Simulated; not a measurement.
# Al2Ce6, r2SCAN: a self-consistent calculation at fixed positions

Program: an electronic-structure code (development build), plane waves with its own PAW datasets. The cell matches entry 1540060 of the Crystallography Open Database, at 0.985 times its volume per atom.

## Input

Lengths are in Å, energies in eV and positions fractional. Keys for the starting density, mixing and convergence are left out.

```yaml
crystal:
  lattice:
    - [7.00795027, 0.0, 0.0]
    - [-3.50397513, 6.06906603, 0.0]
    - [0.0, 0.0, 5.42387291]
  atoms:
    - { symbol: Al, position: [0.3333, 0.6667, 0.25] }
    - { symbol: Al, position: [0.6666, 0.3333, 0.75] }
    - { symbol: Ce, position: [0.8238, 0.6476, 0.25], spin: 1.0 }
    - { symbol: Ce, position: [0.1762, 0.8238, 0.75], spin: 1.0 }
    - { symbol: Ce, position: [0.3524, 0.1762, 0.25], spin: 1.0 }
    - { symbol: Ce, position: [0.1762, 0.3524, 0.75], spin: 1.0 }
    - { symbol: Ce, position: [0.8238, 0.1762, 0.25], spin: 1.0 }
    - { symbol: Ce, position: [0.6476, 0.8238, 0.75], spin: 1.0 }
kpoints:
  mp_grid: { grid: [3, 3, 4], shift: [0.0, 0.0, 0.5] }
magnetization:
  spin_polarized: true
scf:
  occupations: { method: fermi_dirac }
hamiltonian:
  pseudopotentials: { kind: paw }
  xc: r2scan
basis:
  ecutwfc: 500
```

## Result

- Free energy: -40620.7773 eV per cell, -5077.5972 eV per atom (its zero depends on the PAW datasets)
- Energy extrapolated to zero smearing: -40620.5046 eV per cell
- Valence electrons: 78
- k-points at the start of the run: 18 (the crystal's symmetry wasn't imposed)
- Spin: collinear
- Total spin moment of the cell: about 8.2 μB

Electrons near each atom are the smooth valence density's integral over a sphere (radii in Å: Al 1.40, Ce 1.40). The spheres may overlap, only waves up to 11 Å⁻¹ are summed, and the values aren't ionic charges. The spin moments are the program's own, from other spheres that don't overlap.

| Atom | Electrons | Spin moment, μB |
|---|---|---|
| Al 1 | 1.94 | -0.09 |
| Al 2 | 1.94 | -0.09 |
| Ce 3 | 9.42 | 1.14 |
| Ce 4 | 9.42 | 1.12 |
| Ce 5 | 9.42 | 1.12 |
| Ce 6 | 9.42 | 1.14 |
| Ce 7 | 9.42 | 1.17 |
| Ce 8 | 9.42 | 1.17 |

Long-wave Fourier components of the smooth valence density, as its integral over the cell times exp(-iG·r), in electrons:

| h k l | d, Å | Re | Im |
|---|---|---|---|
| 0 1 0 | 6.069 | 3.30 | 0.00 |
| 1 0 0 | 6.069 | 3.29 | 0.00 |
| 1 -1 0 | 6.069 | 3.29 | 0.00 |
| 0 1 1 | 4.044 | -11.3 | 0.01 |
| 0 1 -1 | 4.044 | 11.3 | 0.01 |
| 1 0 1 | 4.044 | 11.3 | 0.00 |
| 1 0 -1 | 4.044 | -11.3 | 0.01 |
| 1 -1 1 | 4.044 | -11.3 | 0.00 |
| 1 -1 -1 | 4.044 | 11.3 | -0.01 |
| 1 1 0 | 3.504 | -9.16 | 0.01 |
| 1 -2 0 | 3.504 | -9.16 | 0.01 |
| 2 -1 0 | 3.504 | -9.18 | 0.02 |
| 0 2 0 | 3.034 | -14.0 | 0.00 |
| 2 0 0 | 3.034 | -14.1 | 0.00 |

This state isn't known to be the ground state. An open f shell has many self-consistent states, and a run often ends in a higher one.
